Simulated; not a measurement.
# Nb2Zn2Sn2, r2SCAN: a self-consistent calculation at fixed positions

Program: an electronic-structure code (development build), plane waves with its own PAW datasets. The cell is a known structure type with other elements put in, at an estimated volume. It was generated, and needn't be a real material.

## Input

Lengths are in Å, energies in eV and positions fractional. Keys for the starting density, mixing and convergence are left out.

```yaml
crystal:
  lattice:
    - [4.369497, 0.0, 0.0]
    - [-2.184749, 3.784097, 0.0]
    - [0.0, 0.0, 7.160156]
  atoms:
    - { symbol: Nb, position: [0.0, 0.0, 0.247] }
    - { symbol: Nb, position: [0.0, 0.0, 0.747] }
    - { symbol: Zn, position: [0.3333, 0.6667, 0.0518] }
    - { symbol: Zn, position: [0.6666, 0.3333, 0.5518] }
    - { symbol: Sn, position: [0.3333, 0.6667, 0.467] }
    - { symbol: Sn, position: [0.6666, 0.3333, 0.967] }
kpoints:
  mp_grid: { grid: [5, 5, 3], shift: [0.0, 0.0, 0.5] }
magnetization:
  spin_polarized: false
scf:
  occupations: { method: fermi_dirac }
  lower_state_search: "off"
hamiltonian:
  pseudopotentials: { kind: paw }
  xc: r2scan
basis:
  ecutwfc: 500
```

## Result

- Free energy: -27854.2186 eV per cell, -4642.3698 eV per atom (its zero depends on the PAW datasets)
- Energy extrapolated to zero smearing: -27854.1411 eV per cell
- Valence electrons: 78
- k-points at the start of the run: 24
- Spin: not polarised

Electrons near each atom are the smooth valence density's integral over a sphere (radii in Å: Nb 1.40, Zn 1.40, Sn 1.40). The spheres may overlap, only waves up to 11 Å⁻¹ are summed, and the values aren't ionic charges.

| Atom | Electrons |
|---|---|
| Nb 1 | 11.10 |
| Nb 2 | 11.10 |
| Zn 3 | 11.51 |
| Zn 4 | 11.51 |
| Sn 5 | 12.45 |
| Sn 6 | 12.45 |

Long-wave Fourier components of the smooth valence density, as its integral over the cell times exp(-iG·r), in electrons:

| h k l | d, Å | Re | Im |
|---|---|---|---|
| 0 1 0 | 3.784 | -2.33 | 0.00 |
| 1 0 0 | 3.784 | -2.34 | -0.01 |
| 1 -1 0 | 3.784 | -2.34 | -0.01 |
| 0 0 2 | 3.580 | 15.8 | -4.25 |
| 0 1 1 | 3.346 | 8.15 | -0.43 |
| 0 1 -1 | 3.346 | -8.15 | -0.43 |
| 1 0 1 | 3.346 | -8.15 | 0.43 |
| 1 0 -1 | 3.346 | 8.15 | 0.44 |
| 1 -1 1 | 3.346 | 8.15 | -0.43 |
| 1 -1 -1 | 3.346 | -8.15 | -0.44 |
| 0 1 2 | 2.601 | -23.9 | 1.41 |
| 0 1 -2 | 2.601 | -23.9 | -1.41 |
| 1 0 2 | 2.601 | -23.9 | 1.40 |
| 1 0 -2 | 2.601 | -23.9 | -1.41 |

This state isn't known to be the ground state.
